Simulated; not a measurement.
# N2, r2SCAN: a self-consistent calculation at fixed positions

Program: an electronic-structure code (development build), plane waves with its own PAW datasets. The system is an isolated atom, molecule or cluster in a periodic box.

## Input

Lengths are in Å, energies in eV and positions fractional. Keys for the starting density, mixing and convergence are left out.

```yaml
crystal:
  lattice:
    - [9.826243, 0.0, 0.0]
    - [0.0, 10.397779, 0.0]
    - [0.0, 0.0, 10.513396]
  atoms:
    - { symbol: "N", position: [0.480689831, 0.537582713, 0.437064557], spin: 1.0 }
    - { symbol: "N", position: [0.519310169, 0.462417287, 0.562935443], spin: 1.0 }
kpoints:
  mp_grid: { grid: [1, 1, 1], shift: [0.0, 0.0, 0.0] }
magnetization:
  spin_polarized: true
scf:
  occupations: { method: fermi_dirac }
hamiltonian:
  pseudopotentials: { kind: paw }
  xc: r2scan
basis:
  ecutwfc: 500
```

## Result

- Free energy: -763.5217 eV per cell, -381.7608 eV per atom (its zero depends on the PAW datasets)
- Energy extrapolated to zero smearing: -763.5217 eV per cell
- Valence electrons: 10
- k-points at the start of the run: 1 (the crystal's symmetry wasn't imposed)
- Spin: collinear
- Total spin moment of the cell: about 0.0 μB

Electrons near each atom are the smooth valence density's integral over a sphere (radii in Å: N 1.02). The spheres may overlap, only waves up to 11 Å⁻¹ are summed, and the values aren't ionic charges. The spin moments are the program's own, from other spheres that don't overlap.

| Atom | Electrons | Spin moment, μB |
|---|---|---|
| N 1 | 4.31 | 0.92 |
| N 2 | 4.31 | -0.92 |

Long-wave Fourier components of the smooth valence density, as its integral over the cell times exp(-iG·r), in electrons:

| h k l | d, Å | Re | Im |
|---|---|---|---|
| 0 0 1 | 10.513 | -8.84 | 0.00 |
| 0 1 0 | 10.398 | -9.33 | 0.00 |
| 1 0 0 | 9.826 | -9.48 | 0.00 |
| 0 1 1 | 7.393 | 9.11 | 0.00 |
| 0 1 -1 | 7.393 | 7.40 | 0.00 |
| 1 0 1 | 7.179 | 7.95 | 0.00 |
| 1 0 -1 | 7.179 | 8.83 | 0.00 |
| 1 1 0 | 7.142 | 9.11 | 0.00 |
| 1 -1 0 | 7.142 | 8.58 | 0.00 |
| 1 1 1 | 5.908 | -8.47 | 0.00 |
| 1 1 -1 | 5.908 | -7.67 | 0.00 |
| 1 -1 1 | 5.908 | -6.38 | 0.00 |
| 1 -1 -1 | 5.908 | -8.82 | 0.00 |
| 0 0 2 | 5.257 | 5.94 | 0.00 |

This state isn't known to be the ground state.
